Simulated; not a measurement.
# Cu2Cs2S4, r2SCAN: a self-consistent calculation at fixed positions

Program: an electronic-structure code (development build), plane waves with its own PAW datasets. The cell is a known structure type with other elements put in, at an estimated volume. It was generated, and needn't be a real material.

## Input

Lengths are in Å, energies in eV and positions fractional. Keys for the starting density, mixing and convergence are left out.

```yaml
crystal:
  lattice:
    - [3.7056118, 5.91255332, 0.0]
    - [3.7056118, -5.91255332, 0.0]
    - [2.22307457, 0.0, -5.18683104]
  atoms:
    - { symbol: Cu, position: [0.99668, 0.00332, 0.75] }
    - { symbol: Cu, position: [0.00332, 0.99668, 0.25] }
    - { symbol: Cs, position: [0.3572, 0.6428, 0.75] }
    - { symbol: Cs, position: [0.6428, 0.3572, 0.25] }
    - { symbol: S, position: [0.3058, 0.0862, 0.8932] }
    - { symbol: S, position: [0.9138, 0.6942, 0.6068] }
    - { symbol: S, position: [0.6942, 0.9138, 0.1068] }
    - { symbol: S, position: [0.0862, 0.3058, 0.3932] }
kpoints:
  mp_grid: { grid: [3, 3, 4], shift: [0.0, 0.0, 0.0] }
magnetization:
  spin_polarized: true
scf:
  occupations: { method: cold, width: 0.1097 }
hamiltonian:
  pseudopotentials: { kind: paw }
  xc: r2scan
basis:
  ecutwfc: 500
```

## Result

- Free energy: -28261.6310 eV per cell, -3532.7039 eV per atom (its zero depends on the PAW datasets)
- Energy extrapolated to zero smearing: -28261.6340 eV per cell
- Valence electrons: 80
- k-points at the start of the run: 14
- Spin: collinear
- Total spin moment of the cell: about -3.2 μB

Electrons near each atom are the smooth valence density's integral over a sphere (radii in Å: Cu 1.40, Cs 1.40, S 1.32). The spheres may overlap, only waves up to 11 Å⁻¹ are summed, and the values aren't ionic charges. The spin moments are the program's own, from other spheres that don't overlap.

| Atom | Electrons | Spin moment, μB |
|---|---|---|
| Cu 1 | 18.55 | -0.47 |
| Cu 2 | 18.55 | -0.47 |
| Cs 3 | 6.68 | -0.01 |
| Cs 4 | 6.68 | -0.01 |
| S 5 | 5.20 | -0.36 |
| S 6 | 5.20 | -0.36 |
| S 7 | 5.20 | -0.36 |
| S 8 | 5.20 | -0.36 |

Long-wave Fourier components of the smooth valence density, as its integral over the cell times exp(-iG·r), in electrons:

| h k l | d, Å | Re | Im |
|---|---|---|---|
| 1 -1 0 | 5.913 | 35.8 | 0.00 |
| 0 1 0 | 5.903 | 31.9 | 0.00 |
| 1 0 0 | 5.903 | 31.9 | 0.00 |
| 0 1 1 | 4.791 | -2.03 | 0.00 |
| 1 0 1 | 4.791 | 2.03 | 0.00 |
| 1 -1 1 | 3.899 | -1.05 | 0.00 |
| 1 -1 -1 | 3.899 | 1.05 | 0.00 |
| 1 -2 0 | 3.412 | 35.0 | 0.00 |
| 2 -1 0 | 3.412 | 35.0 | 0.00 |
| 1 1 0 | 3.406 | 28.2 | 0.00 |
| 0 1 -1 | 3.368 | 12.7 | 0.00 |
| 1 0 -1 | 3.368 | -12.7 | 0.00 |
| 1 -2 -1 | 3.150 | 4.26 | 0.00 |
| 2 -1 1 | 3.150 | -4.26 | 0.00 |

This state isn't known to be the ground state.
